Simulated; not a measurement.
# Cr2O6, r2SCAN +U: a self-consistent calculation at fixed positions

Program: an electronic-structure code (development build), plane waves with its own PAW datasets. The cell is a known structure type with other elements put in, then strained and with its atoms displaced. It was generated, and needn't be a real material.

## Input

Lengths are in Å, energies in eV and positions fractional. Keys for the starting density, mixing and convergence are left out.

```yaml
crystal:
  lattice:
    - [4.425462, 0.025383, -0.002672]
    - [-2.207866, 1.349095, 4.066134]
    - [2.190748, -3.941795, -0.042315]
  atoms:
    - { symbol: Cr, position: [0.994634, 0.986759, 0.985549], spin: 3.0 }
    - { symbol: Cr, position: [0.496661, 0.501291, 0.506257], spin: 3.0 }
    - { symbol: O, position: [0.90807, 0.744376, 0.273449], spin: 0.0 }
    - { symbol: O, position: [0.256987, 0.757738, 0.603358], spin: 0.0 }
    - { symbol: O, position: [0.608551, 0.732879, 0.900916], spin: 0.0 }
    - { symbol: O, position: [0.110341, 0.235253, 0.731519], spin: 0.0 }
    - { symbol: O, position: [0.750156, 0.251025, 0.385705], spin: 0.0 }
    - { symbol: O, position: [0.404909, 0.234839, 0.098129], spin: 0.0 }
kpoints:
  mp_grid: { grid: [5, 5, 5], shift: [0.0, 0.5, 0.5] }
magnetization:
  spin_polarized: true
scf:
  occupations: { method: fermi_dirac }
hamiltonian:
  pseudopotentials: { kind: paw }
  xc: r2scan
  hubbard:
    projectors: all-electron-ortho-atomic
    sites: [{ species: Cr, l: d, u_eff: 3.95 }]
basis:
  ecutwfc: 500
```

## Result

- Free energy: -10162.2762 eV per cell, -1270.2845 eV per atom (its zero depends on the PAW datasets)
- Energy extrapolated to zero smearing: -10162.2231 eV per cell
- Valence electrons: 64
- k-points at the start of the run: 63
- Spin: collinear
- Total spin moment of the cell: about 0.0 μB

Electrons near each atom are the smooth valence density's integral over a sphere (radii in Å: Cr 1.40, O 0.95). The spheres may overlap, only waves up to 11 Å⁻¹ are summed, and the values aren't ionic charges. The spin moments are the program's own, from other spheres that don't overlap.

| Atom | Electrons | Spin moment, μB |
|---|---|---|
| Cr 1 | 16.24 | 1.45 |
| Cr 2 | 16.47 | 1.42 |
| O 3 | 5.62 | -0.65 |
| O 4 | 5.76 | -0.46 |
| O 5 | 5.80 | -0.42 |
| O 6 | 5.68 | -0.59 |
| O 7 | 5.70 | -0.60 |
| O 8 | 5.67 | -0.61 |

Long-wave Fourier components of the smooth valence density, as the integral over the cell of the density times exp(-iG·r), in electrons:

| h k l | d, Å | Re | Im |
|---|---|---|---|
| 0 1 0 | 4.051 | 0.41 | 1.02 |
| 0 0 1 | 3.736 | -0.93 | 1.15 |
| 1 0 0 | 3.706 | -0.21 | 0.01 |
| 1 -1 1 | 3.676 | -0.51 | 1.95 |
| 0 1 -1 | 3.346 | 21.3 | -0.36 |
| 1 -1 0 | 3.257 | 21.1 | -1.70 |
| 1 0 1 | 3.231 | 20.2 | 1.15 |
| 1 1 0 | 2.403 | 14.3 | 0.34 |
| 1 -2 1 | 2.397 | 14.4 | -1.66 |
| 0 1 1 | 2.385 | 13.5 | 0.87 |
| 1 0 -1 | 2.276 | 3.54 | 0.58 |
| 1 -1 2 | 2.253 | 6.75 | 1.48 |
| 2 -1 1 | 2.213 | 3.31 | 1.80 |
| 0 2 -1 | 2.090 | 0.41 | -1.12 |

This state isn't known to be the ground state.
